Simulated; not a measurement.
# CuSr7F16, PBE +U: a self-consistent calculation at fixed positions

Program: an electronic-structure code (development build), plane waves with its own PAW datasets. The cell is a crystal's, with a point defect. It was generated, and needn't be a real material.

## Input

Lengths are in Å, energies in eV and positions fractional. Keys for the starting density, mixing and convergence are left out.

```yaml
crystal:
  lattice:
    - [0.0, 5.75459941, 5.75459941]
    - [5.75459941, 0.0, 5.75459941]
    - [5.75459941, 5.75459941, 0.0]
  atoms:
    - { symbol: Cu, position: [0.0, 0.0, 0.0], spin: 1.0 }
    - { symbol: Sr, position: [0.0, 0.0, 0.5] }
    - { symbol: Sr, position: [0.0, 0.5, 0.0] }
    - { symbol: Sr, position: [0.0, 0.5, 0.5] }
    - { symbol: Sr, position: [0.5, 0.0, 0.0] }
    - { symbol: Sr, position: [0.5, 0.0, 0.5] }
    - { symbol: Sr, position: [0.5, 0.5, 0.0] }
    - { symbol: Sr, position: [0.5, 0.5, 0.5] }
    - { symbol: F, position: [0.125, 0.125, 0.125] }
    - { symbol: F, position: [0.125, 0.125, 0.625] }
    - { symbol: F, position: [0.125, 0.625, 0.125] }
    - { symbol: F, position: [0.125, 0.625, 0.625] }
    - { symbol: F, position: [0.625, 0.125, 0.125] }
    - { symbol: F, position: [0.625, 0.125, 0.625] }
    - { symbol: F, position: [0.625, 0.625, 0.125] }
    - { symbol: F, position: [0.625, 0.625, 0.625] }
    - { symbol: F, position: [0.375, 0.375, 0.375] }
    - { symbol: F, position: [0.375, 0.375, 0.875] }
    - { symbol: F, position: [0.375, 0.875, 0.375] }
    - { symbol: F, position: [0.375, 0.875, 0.875] }
    - { symbol: F, position: [0.875, 0.375, 0.375] }
    - { symbol: F, position: [0.875, 0.375, 0.875] }
    - { symbol: F, position: [0.875, 0.875, 0.375] }
    - { symbol: F, position: [0.875, 0.875, 0.875] }
kpoints:
  mp_grid: { grid: [3, 3, 3], shift: [0.0, 0.0, 0.0] }
magnetization:
  spin_polarized: true
scf:
  occupations: { method: fermi_dirac }
hamiltonian:
  pseudopotentials: { kind: paw }
  xc: pbe
  hubbard:
    projectors: all-electron-ortho-atomic
    sites: [{ species: Cu, l: d, u_eff: 4.87 }]
basis:
  ecutwfc: 420
```

## Result

- Free energy: -44408.4037 eV per cell, -1850.3502 eV per atom (its zero depends on the PAW datasets)
- Energy extrapolated to zero smearing: -44408.3790 eV per cell
- Valence electrons: 201
- k-points at the start of the run: 14 (the crystal's symmetry wasn't imposed)
- Spin: collinear

Electrons near each atom are the smooth valence density's integral over a sphere (radii in Å: Cu 1.40, Sr 1.40, F 0.96). The spheres may overlap, only waves up to 11 Å⁻¹ are summed, and the values aren't ionic charges. The spin moments are the program's own, from other spheres that don't overlap.

| Atom | Electrons | Spin moment, μB |
|---|---|---|
| Cu 1 | 17.49 | 0.72 |
| Sr 2 | 8.07 | 0.00 |
| Sr 3 | 8.07 | 0.00 |
| Sr 4 | 8.07 | 0.00 |
| Sr 5 | 8.07 | 0.00 |
| Sr 6 | 8.07 | 0.00 |
| Sr 7 | 8.07 | 0.00 |
| Sr 8 | 8.09 | 0.00 |
| F 9 | 6.69 | 0.03 |
| F 10 | 6.69 | 0.03 |
| F 11 | 6.69 | 0.03 |
| F 12 | 6.73 | 0.00 |
| F 13 | 6.69 | 0.03 |
| F 14 | 6.73 | 0.00 |
| F 15 | 6.73 | 0.00 |
| F 16 | 6.73 | 0.00 |
| F 17 | 6.73 | 0.00 |
| F 18 | 6.73 | 0.00 |
| F 19 | 6.73 | 0.00 |
| F 20 | 6.69 | 0.03 |
| F 21 | 6.73 | 0.00 |
| F 22 | 6.69 | 0.03 |
| F 23 | 6.69 | 0.03 |
| F 24 | 6.69 | 0.03 |

Eigenvalues of the Hubbard occupation matrices (spin up; spin down):

- Cu 1 3d: 0.99 1.00 1.00 1.00 1.00; 0.30 1.00 1.00 1.00 1.00

Long-wave Fourier components of the smooth valence density, as its integral over the cell times exp(-iG·r), in electrons:

| h k l | d, Å | Re | Im |
|---|---|---|---|
| 0 0 1 | 6.645 | 9.42 | 0.00 |
| 0 1 0 | 6.645 | 9.42 | 0.00 |
| 1 0 0 | 6.645 | 9.42 | 0.00 |
| 1 1 1 | 6.645 | 9.42 | 0.00 |
| 0 1 1 | 5.755 | 9.54 | 0.00 |
| 1 0 1 | 5.755 | 9.54 | 0.00 |
| 1 1 0 | 5.755 | 9.52 | 0.00 |
| 1 2 1 | 4.069 | 9.60 | 0.00 |
| 2 1 1 | 4.069 | 9.60 | 0.00 |
| 0 1 -1 | 4.069 | 9.60 | 0.00 |
| 1 0 -1 | 4.069 | 9.60 | 0.00 |
| 1 1 2 | 4.069 | 9.63 | 0.00 |
| 1 -1 0 | 4.069 | 9.63 | 0.00 |
| 0 1 2 | 3.470 | 9.72 | 0.00 |

This state isn't known to be the ground state.
